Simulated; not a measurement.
# Y4Pd4Pb2, PBE: a self-consistent calculation at fixed positions

Program: an electronic-structure code (development build), plane waves with its own PAW datasets. The cell is strained, with displaced atoms. It was generated, and needn't be a real material.

## Input

Lengths are in Å, energies in eV and positions fractional. Keys for the starting density, mixing and convergence are left out.

```yaml
crystal:
  lattice:
    - [7.598785, 0.316452, -0.016571]
    - [0.316452, 8.070791, 0.343006]
    - [-0.007889, 0.163281, 3.576847]
  atoms:
    - { symbol: "Y", position: [0.169973, 0.670897, 0.517913] }
    - { symbol: "Y", position: [0.323893, 0.183304, 0.504594] }
    - { symbol: "Y", position: [0.820066, 0.315029, 0.52295] }
    - { symbol: "Y", position: [0.666616, 0.829712, 0.481584] }
    - { symbol: Pd, position: [0.375195, 0.876848, 0.976316] }
    - { symbol: Pd, position: [0.123882, 0.378027, 0.01083] }
    - { symbol: Pd, position: [0.618494, 0.124467, 0.996587] }
    - { symbol: Pd, position: [0.87729, 0.61777, 0.011776] }
    - { symbol: Pb, position: [0.008771, 0.990396, 0.009323] }
    - { symbol: Pb, position: [0.496792, 0.500233, 0.988739] }
kpoints:
  mp_grid: { grid: [3, 3, 5], shift: [0.5, 0.0, 0.0] }
magnetization:
  spin_polarized: false
scf:
  occupations: { method: fermi_dirac }
  lower_state_search: "off"
hamiltonian:
  pseudopotentials: { kind: paw }
  xc: pbe
basis:
  ecutwfc: 420
```

## Result

- Free energy: -67106.4498 eV per cell, -6710.6450 eV per atom (its zero depends on the PAW datasets)
- Energy extrapolated to zero smearing: -67106.3457 eV per cell
- Valence electrons: 144
- k-points at the start of the run: 23
- Spin: not polarised

Electrons near each atom are the smooth valence density's integral over a sphere (radii in Å: Y 1.40, Pd 1.40, Pb 1.40). The spheres may overlap, only waves up to 11 Å⁻¹ are summed, and the values aren't ionic charges.

| Atom | Electrons |
|---|---|
| Y 1 | 8.95 |
| Y 2 | 8.99 |
| Y 3 | 8.92 |
| Y 4 | 8.95 |
| Pd 5 | 17.40 |
| Pd 6 | 17.46 |
| Pd 7 | 17.42 |
| Pd 8 | 17.41 |
| Pb 9 | 12.12 |
| Pb 10 | 12.13 |

Long-wave Fourier components of the smooth valence density, as its integral over the cell times exp(-iG·r), in electrons:

| h k l | d, Å | Re | Im |
|---|---|---|---|
| 0 1 0 | 8.027 | -0.47 | -0.37 |
| 1 0 0 | 7.580 | -0.64 | -1.51 |
| 1 1 0 | 5.749 | -16.5 | 0.95 |
| 1 -1 0 | 5.301 | -17.2 | -0.88 |
| 0 2 0 | 4.013 | 4.47 | 1.09 |
| 2 0 0 | 3.790 | 5.14 | -1.51 |
| 1 2 0 | 3.672 | 20.2 | -0.13 |
| 0 0 1 | 3.567 | 45.2 | 1.55 |
| 2 1 0 | 3.540 | -17.4 | -0.06 |
| 1 -2 0 | 3.434 | -18.0 | -0.63 |
| 0 1 1 | 3.372 | -0.68 | 1.42 |
| 2 -1 0 | 3.325 | 18.1 | -2.57 |
| 1 0 -1 | 3.239 | -1.58 | 2.03 |
| 1 0 1 | 3.215 | 1.80 | -3.75 |

This state isn't known to be the ground state.
